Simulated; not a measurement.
# InFe, a composed functional: a self-consistent calculation at fixed positions

Program: an electronic-structure code (development build), plane waves with its own PAW datasets. The cell is a known structure type with other elements put in, at an estimated volume. It was generated, and needn't be a real material.

## Input

Lengths are in Å, energies in eV and positions fractional. Keys for the starting density, mixing and convergence are left out.

```yaml
crystal:
  lattice:
    - [0.0, 2.347474, 2.347474]
    - [2.347474, 0.0, 2.347474]
    - [2.347474, 2.347474, 0.0]
  atoms:
    - { symbol: In, position: [0.5, 0.5, 0.5] }
    - { symbol: Fe, position: [0.0, 0.0, 0.0] }
kpoints:
  mp_grid: { grid: [4, 4, 4], shift: [0, 0, 0] }
magnetization:
  spin_polarized: false
scf:
  occupations: { method: fermi_dirac, width: 0.0928 }
hamiltonian:
  pseudopotentials: { kind: paw }
  xc:
    exchange: hjs_pbesol
    correlation: pbesol
    exx: { coeff: 0.272, omega: 0.268 }
basis:
  ecutwfc: 420
```

## Result

The hybrid ran on the mesh above. Its free energy and density were then corrected to a 7×7×7 mesh, by adding the change that a PBEsol run showed between the two meshes.

- Free energy: -10003.4826 eV per cell, -5001.7413 eV per atom (its zero depends on the PAW datasets)
- Valence electrons: 29
- k-points at the start of the run: 8
- Spin: not polarised

Electrons near each atom are the smooth valence density's integral over a sphere (radii in Å: In 1.40, Fe 1.40). The spheres may overlap, only waves up to 11 Å⁻¹ are summed, and the values aren't ionic charges.

| Atom | Electrons |
|---|---|
| In 1 | 12.27 |
| Fe 2 | 16.52 |

Long-wave Fourier components of the smooth valence density, as its integral over the cell times exp(-iG·r), in electrons:

| h k l | d, Å | Re | Im |
|---|---|---|---|
| 0 0 1 | 2.711 | 3.99 | 0.00 |
| 0 1 0 | 2.711 | 3.99 | 0.00 |
| 1 0 0 | 2.711 | 3.99 | 0.00 |
| 1 1 1 | 2.711 | 3.99 | 0.00 |
| 0 1 1 | 2.348 | 15.6 | 0.00 |
| 1 0 1 | 2.348 | 15.6 | 0.00 |
| 1 1 0 | 2.348 | 15.6 | 0.00 |
| 0 1 -1 | 1.660 | 10.3 | 0.00 |
| 1 0 -1 | 1.660 | 10.3 | 0.00 |
| 1 1 2 | 1.660 | 10.3 | 0.00 |
| 1 2 1 | 1.660 | 10.3 | 0.00 |
| 1 -1 0 | 1.660 | 10.3 | 0.00 |
| 2 1 1 | 1.660 | 10.3 | 0.00 |
| 0 1 2 | 1.416 | 2.99 | 0.00 |

A later search on this cell and these settings reached a state 60 meV per atom lower, so the state above isn't the ground state.
